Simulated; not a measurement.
# Rb2Dy2Cs4F12, r2SCAN +U: a self-consistent calculation at fixed positions

Program: an electronic-structure code (development build), plane waves with its own PAW datasets. The cell is disordered. It was generated, and needn't be a real material.

## Input

Lengths are in Å, energies in eV and positions fractional. Keys for the starting density, mixing and convergence are left out.

```yaml
crystal:
  lattice:
    - [7.165519, 0.20724, 0.227123]
    - [-0.923996, 8.478961, 1.475851]
    - [-0.230067, 1.807862, 8.024185]
  atoms:
    - { symbol: Rb, position: [0.154142, 0.235318, 0.986278] }
    - { symbol: Rb, position: [0.648918, 0.379664, 0.986977] }
    - { symbol: Dy, position: [0.759401, 0.959319, 0.191584], spin: 5.0 }
    - { symbol: Dy, position: [0.006883, 0.603282, 0.664159], spin: 5.0 }
    - { symbol: Cs, position: [0.916564, 0.368282, 0.387246] }
    - { symbol: Cs, position: [0.09907, 0.794386, 0.980219] }
    - { symbol: Cs, position: [0.267632, 0.014689, 0.472734] }
    - { symbol: Cs, position: [0.435031, 0.576144, 0.367078] }
    - { symbol: F, position: [0.587669, 0.961337, 0.921902] }
    - { symbol: F, position: [0.990043, 0.115551, 0.755415] }
    - { symbol: F, position: [0.692367, 0.467934, 0.637757] }
    - { symbol: F, position: [0.433108, 0.906129, 0.10061] }
    - { symbol: F, position: [0.669452, 0.749685, 0.049035] }
    - { symbol: F, position: [0.774745, 0.032413, 0.593432] }
    - { symbol: F, position: [0.84596, 0.248791, 0.795082] }
    - { symbol: F, position: [0.530969, 0.299913, 0.678814] }
    - { symbol: F, position: [0.64129, 0.924637, 0.494153] }
    - { symbol: F, position: [0.484089, 0.791264, 0.887559] }
    - { symbol: F, position: [0.534862, 0.676135, 0.765049] }
    - { symbol: F, position: [0.333722, 0.163058, 0.72454] }
kpoints:
  mp_grid: { grid: [3, 3, 3], shift: [0.0, 0.0, 0.0] }
magnetization:
  spin_polarized: true
scf:
  occupations: { method: cold, width: 0.2007 }
hamiltonian:
  pseudopotentials: { kind: paw }
  xc: r2scan
  hubbard:
    projectors: all-electron-ortho-atomic
    sites: [{ species: Dy, l: f, u_eff: 6.46 }]
basis:
  ecutwfc: 500
```

## Result

- Free energy: -60239.1807 eV per cell, -3011.9590 eV per atom (its zero depends on the PAW datasets)
- Energy extrapolated to zero smearing: -60239.1728 eV per cell
- Valence electrons: 178
- k-points at the start of the run: 14
- Spin: collinear
- Total spin moment of the cell: about 9.8 μB

Electrons near each atom are the smooth valence density's integral over a sphere (radii in Å: Rb 1.40, Dy 1.40, Cs 1.40, F 0.96). The spheres may overlap, only waves up to 11 Å⁻¹ are summed, and the values aren't ionic charges. The spin moments are the program's own, from other spheres that don't overlap.

| Atom | Electrons | Spin moment, μB |
|---|---|---|
| Rb 1 | 7.49 | 0.04 |
| Rb 2 | 7.48 | 0.01 |
| Dy 3 | 17.86 | 3.99 |
| Dy 4 | 17.86 | 3.99 |
| Cs 5 | 6.68 | 0.01 |
| Cs 6 | 6.70 | 0.01 |
| Cs 7 | 6.68 | 0.00 |
| Cs 8 | 6.69 | -0.01 |
| F 9 | 6.58 | 0.66 |
| F 10 | 6.63 | -0.36 |
| F 11 | 6.72 | 0.09 |
| F 12 | 6.67 | 0.26 |
| F 13 | 6.72 | 0.01 |
| F 14 | 6.53 | -0.54 |
| F 15 | 6.65 | -0.30 |
| F 16 | 6.60 | 0.52 |
| F 17 | 6.64 | -0.29 |
| F 18 | 6.62 | 0.58 |
| F 19 | 6.63 | 0.28 |
| F 20 | 6.65 | 0.20 |

Long-wave Fourier components of the smooth valence density, as its integral over the cell times exp(-iG·r), in electrons:

| h k l | d, Å | Re | Im |
|---|---|---|---|
| 0 1 0 | 7.963 | 19.8 | 8.96 |
| 0 0 1 | 7.590 | 7.14 | 33.1 |
| 1 0 0 | 7.147 | -10.4 | 34.1 |
| 0 1 1 | 7.010 | 28.3 | -9.08 |
| 1 -1 0 | 5.553 | -8.52 | 20.6 |
| 1 0 1 | 5.312 | -7.85 | 7.09 |
| 1 1 0 | 5.112 | -14.3 | -5.67 |
| 1 0 -1 | 5.101 | -16.0 | -4.27 |
| 1 -1 -1 | 5.096 | -15.1 | 22.2 |
| 1 1 1 | 4.918 | 8.19 | -8.13 |
| 0 1 -1 | 4.667 | 2.55 | 27.0 |
| 0 2 1 | 4.269 | 4.14 | -0.95 |
| 0 1 2 | 4.095 | 12.8 | 7.27 |
| 1 -1 1 | 4.046 | 26.0 | 5.46 |

This state isn't known to be the ground state. An open f shell has many self-consistent states, and a run often ends in a higher one.
